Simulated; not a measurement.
# FCs2Cl4O2, a composed functional: a self-consistent calculation at fixed positions

Program: an electronic-structure code (development build), plane waves with its own PAW datasets. The cell is a known structure type with other elements put in, then strained and with its atoms displaced. It was generated, and needn't be a real material.

## Input

Lengths are in Å, energies in eV and positions fractional. Keys for the starting density, mixing and convergence are left out.

```yaml
crystal:
  lattice:
    - [5.720374, 3.728913, -0.069227]
    - [5.671384, -3.653142, -0.017287]
    - [1.045158, 0.045293, -5.426629]
  atoms:
    - { symbol: F, position: [0.998715, 0.990091, 0.003291] }
    - { symbol: Cs, position: [0.669185, 0.658274, 0.6835] }
    - { symbol: Cs, position: [0.34101, 0.329977, 0.310515] }
    - { symbol: Cl, position: [0.64644, 0.146184, 0.798108] }
    - { symbol: Cl, position: [0.847504, 0.348213, 0.210312] }
    - { symbol: Cl, position: [0.347082, 0.847087, 0.218229] }
    - { symbol: Cl, position: [0.158528, 0.646253, 0.798136] }
    - { symbol: O, position: [0.129138, 0.10846, 0.765006] }
    - { symbol: O, position: [0.877569, 0.879455, 0.244269] }
kpoints:
  mp_grid: { grid: [3, 3, 4], shift: [0.5, 0.0, 0.5] }
magnetization:
  spin_polarized: false
scf:
  occupations: { method: cold, width: 0.1375 }
  lower_state_search: "off"
hamiltonian:
  pseudopotentials: { kind: paw }
  xc: { exchange: r2scan, correlation: pbesol }
basis:
  ecutwfc: 500
```

## Result

- Free energy: -17679.4053 eV per cell, -1964.3784 eV per atom (its zero depends on the PAW datasets)
- Energy extrapolated to zero smearing: -17679.3881 eV per cell
- Valence electrons: 65
- k-points at the start of the run: 18
- Spin: not polarised

Electrons near each atom are the smooth valence density's integral over a sphere (radii in Å: F 0.96, Cs 1.40, Cl 1.28, O 0.95). The spheres may overlap, only waves up to 11 Å⁻¹ are summed, and the values aren't ionic charges.

| Atom | Electrons |
|---|---|
| F 1 | 6.52 |
| Cs 2 | 6.70 |
| Cs 3 | 6.70 |
| Cl 4 | 6.02 |
| Cl 5 | 6.02 |
| Cl 6 | 6.02 |
| Cl 7 | 6.01 |
| O 8 | 5.18 |
| O 9 | 5.21 |

Long-wave Fourier components of the smooth valence density, as its integral over the cell times exp(-iG·r), in electrons:

| h k l | d, Å | Re | Im |
|---|---|---|---|
| 1 0 0 | 6.187 | 7.15 | -0.15 |
| 0 1 0 | 6.129 | 8.04 | 0.48 |
| 1 1 0 | 5.585 | 8.55 | 0.58 |
| 0 0 1 | 5.418 | 8.25 | -0.48 |
| 1 0 1 | 4.344 | 7.88 | -0.52 |
| 1 1 1 | 4.338 | 9.59 | 0.72 |
| 0 1 1 | 4.268 | 7.17 | -0.19 |
| 0 1 -1 | 3.878 | 8.46 | 0.04 |
| 1 0 -1 | 3.853 | 7.98 | 0.04 |
| 1 -1 0 | 3.691 | 5.94 | -1.12 |
| 1 1 -1 | 3.555 | 8.01 | 1.14 |
| 2 1 0 | 3.338 | 6.75 | -0.34 |
| 1 2 0 | 3.310 | 6.88 | 1.09 |
| 2 1 1 | 3.106 | 9.34 | 0.12 |

This state isn't known to be the ground state.
